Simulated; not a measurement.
# Hg6Sc2, a composed functional: a self-consistent calculation at fixed positions

Program: an electronic-structure code (development build), plane waves with its own PAW datasets. The cell is strained, with displaced atoms. It was generated, and needn't be a real material.

## Input

Lengths are in Å, energies in eV and positions fractional. Keys for the starting density, mixing and convergence are left out.

```yaml
crystal:
  lattice:
    - [6.245965, 0.002391, 0.001773]
    - [-3.120912, 5.421618, -0.004836]
    - [0.001326, -0.00341, 4.676679]
  atoms:
    - { symbol: Hg, position: [0.875755, 0.697822, 0.239553] }
    - { symbol: Hg, position: [0.203228, 0.849061, 0.740606] }
    - { symbol: Hg, position: [0.326521, 0.141019, 0.250075] }
    - { symbol: Hg, position: [0.209971, 0.351485, 0.767585] }
    - { symbol: Hg, position: [0.828712, 0.189664, 0.237131] }
    - { symbol: Hg, position: [0.672452, 0.816846, 0.762988] }
    - { symbol: Sc, position: [0.286713, 0.644363, 0.285209] }
    - { symbol: Sc, position: [0.645592, 0.297074, 0.741452] }
kpoints:
  mp_grid: { grid: [4, 4, 4], shift: [0.0, 0.0, 0.5] }
magnetization:
  spin_polarized: false
scf:
  occupations: { method: methfessel_paxton, width: 0.0884 }
  lower_state_search: "off"
hamiltonian:
  pseudopotentials: { kind: paw }
  xc: { exchange: pbe, correlation: pbe }
basis:
  ecutwfc: 420
```

## Result

- Free energy: -87152.6479 eV per cell, -10894.0810 eV per atom (its zero depends on the PAW datasets)
- Energy extrapolated to zero smearing: -87152.6481 eV per cell
- Valence electrons: 142
- k-points at the start of the run: 32
- Spin: not polarised

Electrons near each atom are the smooth valence density's integral over a sphere (radii in Å: Hg 1.40, Sc 1.40). The spheres may overlap, only waves up to 11 Å⁻¹ are summed, and the values aren't ionic charges.

| Atom | Electrons |
|---|---|
| Hg 1 | 18.74 |
| Hg 2 | 18.83 |
| Hg 3 | 18.80 |
| Hg 4 | 18.75 |
| Hg 5 | 18.73 |
| Hg 6 | 18.69 |
| Sc 7 | 9.65 |
| Sc 8 | 9.58 |

Long-wave Fourier components of the smooth valence density, as its integral over the cell times exp(-iG·r), in electrons:

| h k l | d, Å | Re | Im |
|---|---|---|---|
| 0 1 0 | 5.423 | 10.2 | 1.29 |
| 1 0 0 | 5.414 | 6.01 | -7.52 |
| 1 -1 0 | 5.411 | 3.28 | -5.07 |
| 0 0 1 | 4.677 | 2.18 | 0.10 |
| 0 1 -1 | 3.544 | 11.6 | -0.21 |
| 1 -1 1 | 3.540 | -11.3 | 8.37 |
| 1 0 -1 | 3.540 | -10.5 | 15.2 |
| 0 1 1 | 3.539 | -11.1 | -3.67 |
| 1 0 1 | 3.539 | 13.4 | -8.76 |
| 1 -1 -1 | 3.536 | 17.5 | -4.59 |
| 1 1 0 | 3.130 | -12.1 | 6.62 |
| 1 -2 0 | 3.128 | -13.3 | -13.3 |
| 2 -1 0 | 3.123 | -14.1 | -1.31 |
| 0 2 0 | 2.711 | -40.2 | 1.89 |

This state isn't known to be the ground state.
